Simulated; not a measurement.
# Fe2Ta, LDA with spin-orbit coupling: a self-consistent calculation at fixed positions

Program: an electronic-structure code (development build), plane waves with its own PAW datasets. The cell is a known structure type with other elements put in, then strained and with its atoms displaced. It was generated, and needn't be a real material.

## Input

Lengths are in Å, energies in eV and positions fractional. Keys for the starting density, mixing and convergence are left out.

```yaml
crystal:
  lattice:
    - [0.048102, 3.652195, -0.054572]
    - [3.553738, 0.048102, -0.000473]
    - [1.801495, 1.916505, -4.484065]
  atoms:
    - { symbol: Fe, position: [0.836031, 0.251988, 0.501465], spin: 4, spin_axis: [0.34654, 0.36866, -0.86256] }
    - { symbol: Fe, position: [0.213767, 0.650963, 0.575703], spin: -4, spin_axis: [0.34654, 0.36866, -0.86256] }
    - { symbol: Ta, position: [0.067711, 0.988765, 0.043418] }
kpoints:
  mp_grid: { grid: [5, 5, 4], shift: [0.5, 0.5, 0.5] }
magnetization:
  noncollinear: true
  spin_orbit: true
scf:
  occupations: { method: fermi_dirac }
hamiltonian:
  pseudopotentials: { kind: paw_fr }
  xc: lda
basis:
  ecutwfc: 420
```

## Result

- Free energy: -18540.9771 eV per cell, -6180.3257 eV per atom (its zero depends on the PAW datasets)
- Energy extrapolated to zero smearing: -18540.9085 eV per cell
- Valence electrons: 45
- k-points at the start of the run: 100
- Spin: spinor wavefunctions
- Total spin moment of the cell: about (1.4, -2.1, 2.1) μB

Electrons near each atom are the smooth valence density's integral over a sphere (radii in Å: Fe 1.40, Ta 1.40). The spheres may overlap, only waves up to 11 Å⁻¹ are summed, and the values aren't ionic charges. The spin moments are the program's own, under a smooth weight round each atom that overlaps its neighbours', so an atom can show some of a neighbour's spin and they needn't add up to the total.

| Atom | Electrons | Spin moment (x, y, z), μB |
|---|---|---|
| Fe 1 | 15.66 | 0.75, -1.12, 1.14 |
| Fe 2 | 15.64 | 0.79, -1.24, 1.23 |
| Ta 3 | 10.86 | -0.13, 0.20, -0.20 |

Long-wave Fourier components of the smooth valence density, as its integral over the cell times exp(-iG·r), in electrons:

| h k l | d, Å | Re | Im |
|---|---|---|---|
| 0 0 1 | 4.455 | -16.7 | 3.84 |
| 1 0 1 | 3.413 | 2.26 | -3.34 |
| 1 0 0 | 3.343 | 15.6 | -4.41 |
| 0 1 0 | 3.300 | -0.10 | -1.79 |
| 0 1 1 | 3.300 | 9.04 | -1.31 |
| 1 1 1 | 2.580 | -14.0 | -1.45 |
| 1 -1 0 | 2.513 | -13.6 | 6.56 |
| 1 0 2 | 2.338 | 1.30 | -2.76 |
| 0 1 -1 | 2.279 | 12.4 | 6.59 |
| 0 1 2 | 2.278 | 6.55 | -2.43 |
| 1 0 -1 | 2.271 | -6.60 | -1.55 |
| 1 1 2 | 2.253 | 19.8 | -9.35 |
| 0 0 2 | 2.228 | 18.0 | -9.77 |
| 1 1 0 | 2.213 | 17.7 | 0.60 |

This state isn't known to be the ground state.
